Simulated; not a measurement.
# Gd3S3I3, r2SCAN +U: a self-consistent calculation at fixed positions

Program: an electronic-structure code (development build), plane waves with its own PAW datasets. The cell is strained, with displaced atoms. It was generated, and needn't be a real material.

## Input

Lengths are in Å, energies in eV and positions fractional. Keys for the starting density, mixing and convergence are left out.

```yaml
crystal:
  lattice:
    - [5.236346, 9.013923, -0.026763]
    - [-5.185911, 8.984804, -0.005255]
    - [-0.008371, -0.007195, 4.120955]
  atoms:
    - { symbol: Gd, position: [0.800552, 0.363427, 0.524304] }
    - { symbol: Gd, position: [0.381491, 0.776522, 0.51566] }
    - { symbol: Gd, position: [0.771564, 0.828095, 0.496736] }
    - { symbol: S, position: [0.169746, 0.209555, 0.571682] }
    - { symbol: S, position: [0.206399, 0.615782, 0.477305] }
    - { symbol: S, position: [0.611745, 0.186173, 0.515114] }
    - { symbol: I, position: [0.50581, 0.012906, 0.902163] }
    - { symbol: I, position: [0.989358, 0.4891, 0.041169] }
    - { symbol: I, position: [0.500596, 0.523572, 0.979986] }
kpoints:
  mp_grid: { grid: [2, 2, 5], shift: [0.0, 0.0, 0.5] }
magnetization:
  spin_polarized: false
scf:
  occupations: { method: methfessel_paxton, width: 0.0124 }
hamiltonian:
  pseudopotentials: { kind: paw }
  xc: r2scan
  hubbard:
    projectors: all-electron-ortho-atomic
    sites: [{ species: I, l: p, u_eff: 5.88 }]
basis:
  ecutwfc: 500
```

## Result

- Free energy: -53313.7656 eV per cell, -5923.7517 eV per atom (its zero depends on the PAW datasets)
- Energy extrapolated to zero smearing: -53313.7654 eV per cell
- Valence electrons: 123
- k-points at the start of the run: 12
- Spin: not polarised

Electrons near each atom are the smooth valence density's integral over a sphere (radii in Å: Gd 1.40, S 1.32, I 1.40). The spheres may overlap, only waves up to 11 Å⁻¹ are summed, and the values aren't ionic charges.

| Atom | Electrons |
|---|---|
| Gd 1 | 15.66 |
| Gd 2 | 15.72 |
| Gd 3 | 15.69 |
| S 4 | 4.90 |
| S 5 | 4.96 |
| S 6 | 4.99 |
| I 7 | 15.19 |
| I 8 | 15.14 |
| I 9 | 15.24 |

Eigenvalues of the Hubbard occupation matrices (for one spin):

- I 7 5p: 0.87 0.88 0.90
- I 8 5p: 0.88 0.91 0.91
- I 9 5p: 0.87 0.88 0.91

Long-wave Fourier components of the smooth valence density, as the integral over the cell of the density times exp(-iG·r), in electrons:

| h k l | d, Å | Re | Im |
|---|---|---|---|
| 1 0 0 | 9.041 | -20.8 | 15.7 |
| 1 1 0 | 8.999 | -11.8 | -14.3 |
| 0 1 0 | 8.997 | -16.7 | 11.3 |
| 2 1 0 | 5.212 | -27.4 | -8.52 |
| 1 -1 0 | 5.211 | -29.1 | 11.3 |
| 1 2 0 | 5.187 | -30.9 | 12.9 |
| 2 0 0 | 4.521 | 11.8 | 15.6 |
| 2 2 0 | 4.500 | 25.0 | -30.4 |
| 0 2 0 | 4.499 | 10.7 | 15.3 |
| 0 0 1 | 4.121 | -15.1 | 10.2 |
| 1 0 -1 | 3.757 | -6.32 | 1.23 |
| 1 1 -1 | 3.752 | -16.0 | 8.45 |
| 0 1 1 | 3.749 | -10.4 | -1.17 |
| 0 1 -1 | 3.744 | -15.8 | -17.6 |

This state isn't known to be the ground state. Spin polarisation was switched off, and a magnetic state may lie much lower.
